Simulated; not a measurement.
# S8CuFeCr4, a composed functional +U: a self-consistent calculation at fixed positions

Program: an electronic-structure code (development build), plane waves with its own PAW datasets. The cell is a slab in vacuum. It was generated, and needn't be a real material.

## Input

Lengths are in Å, energies in eV and positions fractional. Keys for the starting density, mixing and convergence are left out.

```yaml
crystal:
  lattice:
    - [6.980329, 0.0, 0.0]
    - [0.095417, 6.919386, 0.0]
    - [0.0, 0.0, 12.427313]
  atoms:
    - { symbol: S, position: [0.947713, 0.309741, 0.241821] }
    - { symbol: S, position: [0.485158, 0.284326, 0.245749] }
    - { symbol: S, position: [0.694941, 0.53307, 0.062807] }
    - { symbol: S, position: [0.699554, 0.083124, 0.05355] }
    - { symbol: S, position: [0.485688, 0.808496, 0.262789] }
    - { symbol: S, position: [0.948119, 0.803568, 0.258546] }
    - { symbol: S, position: [0.190808, 0.070817, 0.037847] }
    - { symbol: S, position: [0.184493, 0.531024, 0.0515] }
    - { symbol: Cu, position: [0.223275, 0.284684, 0.360829], spin: 1.0 }
    - { symbol: Fe, position: [0.184317, 0.791141, 0.16926], spin: 4.0 }
    - { symbol: Cr, position: [0.443511, 0.289284, 0.0573], spin: 3.0 }
    - { symbol: Cr, position: [0.939765, 0.304047, 0.059001], spin: 3.0 }
    - { symbol: Cr, position: [0.694753, 0.029911, 0.247478], spin: 3.0 }
    - { symbol: Cr, position: [0.714279, 0.526161, 0.253725], spin: 3.0 }
kpoints:
  mp_grid: { grid: [3, 3, 1], shift: [0.0, 0.0, 0.0] }
magnetization:
  spin_polarized: true
scf:
  occupations: { method: fermi_dirac }
hamiltonian:
  pseudopotentials: { kind: paw }
  xc: { exchange: { rpw86: 0.85, b88: 0.15 }, correlation: pbe }
  hubbard:
    projectors: all-electron-ortho-atomic
    sites:
      - { species: Cr, l: d, u_eff: 1.79 }
      - { species: Cu, l: d, u_eff: 5.43 }
      - { species: Fe, l: d, u_eff: 1.36 }
basis:
  ecutwfc: 420
```

## Result

- Free energy: -32062.5671 eV per cell, -2290.1834 eV per atom (its zero depends on the PAW datasets)
- Energy extrapolated to zero smearing: -32062.5221 eV per cell
- Valence electrons: 139
- k-points at the start of the run: 5
- Spin: collinear
- Total spin moment of the cell: about 7.1 μB

Electrons near each atom are the smooth valence density's integral over a sphere (radii in Å: S 1.32, Cu 1.40, Fe 1.40, Cr 1.40). The spheres may overlap, only waves up to 11 Å⁻¹ are summed, and the values aren't ionic charges. The spin moments are the program's own, from other spheres that don't overlap.

| Atom | Electrons | Spin moment, μB |
|---|---|---|
| S 1 | 5.51 | -0.10 |
| S 2 | 5.53 | -0.14 |
| S 3 | 5.36 | -0.19 |
| S 4 | 5.43 | -0.18 |
| S 5 | 5.46 | -0.14 |
| S 6 | 5.63 | -0.14 |
| S 7 | 5.33 | -0.19 |
| S 8 | 5.39 | -0.18 |
| Cu 9 | 18.18 | 0.00 |
| Fe 10 | 15.64 | -3.12 |
| Cr 11 | 13.36 | 2.70 |
| Cr 12 | 13.56 | 2.60 |
| Cr 13 | 13.52 | 2.56 |
| Cr 14 | 13.38 | 2.72 |

Long-wave Fourier components of the smooth valence density, as its integral over the cell times exp(-iG·r), in electrons:

| h k l | d, Å | Re | Im |
|---|---|---|---|
| 0 0 1 | 12.427 | 42.4 | -94.9 |
| 1 0 0 | 6.980 | 1.76 | -3.95 |
| 0 1 0 | 6.919 | -7.77 | -30.3 |
| 0 0 2 | 6.214 | -21.2 | -22.8 |
| 1 0 1 | 6.085 | 3.79 | 4.93 |
| 1 0 -1 | 6.085 | -0.40 | 4.64 |
| 0 1 1 | 6.045 | -13.6 | -5.21 |
| 0 1 -1 | 6.045 | 7.54 | -10.6 |
| 1 1 0 | 4.948 | -5.93 | 2.78 |
| 1 -1 0 | 4.880 | 1.27 | -4.27 |
| 1 0 2 | 4.641 | 11.1 | -17.2 |
| 1 0 -2 | 4.641 | -3.29 | -12.7 |
| 0 1 2 | 4.623 | 2.92 | -22.5 |
| 0 1 -2 | 4.623 | -15.8 | -20.9 |

This state isn't known to be the ground state.
